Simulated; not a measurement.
# Ta3NIn, r2SCAN: a self-consistent calculation at fixed positions

Program: an electronic-structure code (development build), plane waves with its own PAW datasets. The cell is a known structure type with other elements put in, then strained and with its atoms displaced. It was generated, and needn't be a real material.

## Input

Lengths are in Å, energies in eV and positions fractional. Keys for the starting density, mixing and convergence are left out.

```yaml
crystal:
  lattice:
    - [4.406704, 0.02475, 0.011266]
    - [0.02475, 4.359198, 0.066026]
    - [0.011266, 0.066026, 4.660169]
  atoms:
    - { symbol: Ta, position: [0.499144, 0.533727, 0.976354] }
    - { symbol: Ta, position: [0.007054, 0.497135, 0.486232] }
    - { symbol: Ta, position: [0.455245, 0.978473, 0.498631] }
    - { symbol: "N", position: [0.492589, 0.470483, 0.471874] }
    - { symbol: In, position: [0.002497, 0.016722, 0.003656] }
kpoints:
  mp_grid: { grid: [4, 4, 4], shift: [0.5, 0.0, 0.0] }
magnetization:
  spin_polarized: false
scf:
  occupations: { method: gaussian, width: 0.028 }
  lower_state_search: "off"
hamiltonian:
  pseudopotentials: { kind: paw }
  xc: r2scan
basis:
  ecutwfc: 500
```

## Result

- Free energy: -35830.1223 eV per cell, -7166.0245 eV per atom (its zero depends on the PAW datasets)
- Energy extrapolated to zero smearing: -35830.1214 eV per cell
- Valence electrons: 57
- k-points at the start of the run: 32
- Spin: not polarised

Electrons near each atom are the smooth valence density's integral over a sphere (radii in Å: Ta 1.40, N 1.02, In 1.40). The spheres may overlap, only waves up to 11 Å⁻¹ are summed, and the values aren't ionic charges.

| Atom | Electrons |
|---|---|
| Ta 1 | 11.02 |
| Ta 2 | 11.16 |
| Ta 3 | 11.20 |
| N 4 | 5.03 |
| In 5 | 11.56 |

Long-wave Fourier components of the smooth valence density, as its integral over the cell times exp(-iG·r), in electrons:

| h k l | d, Å | Re | Im |
|---|---|---|---|
| 0 0 1 | 4.659 | -3.69 | -0.43 |
| 1 0 0 | 4.407 | -3.08 | -3.44 |
| 0 1 0 | 4.358 | -3.29 | 1.31 |
| 0 1 1 | 3.230 | 4.18 | 0.41 |
| 1 0 1 | 3.209 | 4.20 | 1.16 |
| 1 0 -1 | 3.194 | 4.34 | 3.51 |
| 0 1 -1 | 3.137 | 4.97 | 0.47 |
| 1 1 0 | 3.116 | 4.72 | -4.21 |
| 1 -1 0 | 3.081 | 4.24 | 1.14 |
| 1 1 1 | 2.619 | 19.7 | 0.08 |
| 1 -1 -1 | 2.591 | 19.7 | 2.03 |
| 1 1 -1 | 2.561 | 18.4 | -1.13 |
| 1 -1 1 | 2.550 | 18.7 | 3.15 |
| 0 0 2 | 2.329 | 21.7 | 2.85 |

This state isn't known to be the ground state.
